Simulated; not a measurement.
# KAg2PSe4, a composed functional: a self-consistent calculation at fixed positions

Program: an electronic-structure code (development build), plane waves with its own PAW datasets. The cell is a known structure type with other elements put in, then strained and with its atoms displaced. It was generated, and needn't be a real material.

## Input

Lengths are in Å, energies in eV and positions fractional. Keys for the starting density, mixing and convergence are left out.

```yaml
crystal:
  lattice:
    - [-3.605787, 3.548408, 4.305849]
    - [3.329038, -3.51545, 4.05385]
    - [3.537872, 3.447536, -4.279032]
  atoms:
    - { symbol: K, position: [0.476205, 0.49526, 0.00729] }
    - { symbol: Ag, position: [0.76637, 0.288098, 0.520827] }
    - { symbol: Ag, position: [0.226975, 0.726781, 0.486278] }
    - { symbol: P, position: [0.021333, 0.017325, 0.02654] }
    - { symbol: Se, position: [0.355184, 0.358005, 0.410751] }
    - { symbol: Se, position: [0.659697, 0.015219, 0.96958] }
    - { symbol: Se, position: [0.984298, 0.949869, 0.63422] }
    - { symbol: Se, position: [0.054669, 0.67135, 0.012394] }
kpoints:
  mp_grid: { grid: [4, 4, 4], shift: [0.5, 0.0, 0.5] }
magnetization:
  spin_polarized: false
scf:
  occupations: { method: fermi_dirac }
  lower_state_search: "off"
hamiltonian:
  pseudopotentials: { kind: paw }
  xc:
    exchange: { pbe: { weight: 1.0, kappa: 0.813, mu: 0.2278 } }
    correlation: pbe
basis:
  ecutwfc: 420
```

## Result

- Free energy: -39387.8175 eV per cell, -4923.4772 eV per atom (its zero depends on the PAW datasets)
- Energy extrapolated to zero smearing: -39387.8163 eV per cell
- Valence electrons: 116
- k-points at the start of the run: 32
- Spin: not polarised

Electrons near each atom are the smooth valence density's integral over a sphere (radii in Å: K 1.40, Ag 1.40, P 1.39, Se 1.40). The spheres may overlap, only waves up to 11 Å⁻¹ are summed, and the values aren't ionic charges.

| Atom | Electrons |
|---|---|
| K 1 | 7.84 |
| Ag 2 | 17.98 |
| Ag 3 | 18.13 |
| P 4 | 4.98 |
| Se 5 | 15.19 |
| Se 6 | 15.07 |
| Se 7 | 15.07 |
| Se 8 | 15.21 |

Long-wave Fourier components of the smooth valence density, as its integral over the cell times exp(-iG·r), in electrons:

| h k l | d, Å | Re | Im |
|---|---|---|---|
| 1 0 -1 | 5.477 | 9.23 | 1.50 |
| 1 0 0 | 5.379 | 11.4 | -4.00 |
| 0 1 -1 | 5.343 | 12.5 | -0.88 |
| 0 1 0 | 5.134 | 1.74 | 4.08 |
| 1 -1 0 | 4.944 | -13.5 | -2.49 |
| 0 0 1 | 4.849 | -15.5 | 4.33 |
| 1 1 -1 | 4.173 | -35.2 | 1.83 |
| 1 -1 1 | 3.497 | 1.46 | 5.69 |
| 1 -1 -1 | 3.427 | 1.56 | 4.77 |
| 2 0 -1 | 3.274 | 26.8 | -33.3 |
| 1 1 -2 | 3.231 | 32.1 | 41.3 |
| 0 2 -1 | 3.110 | 31.8 | -36.7 |
| 1 1 0 | 3.100 | 32.2 | 36.0 |
| 2 -1 0 | 2.974 | -14.0 | -26.1 |

This state isn't known to be the ground state.
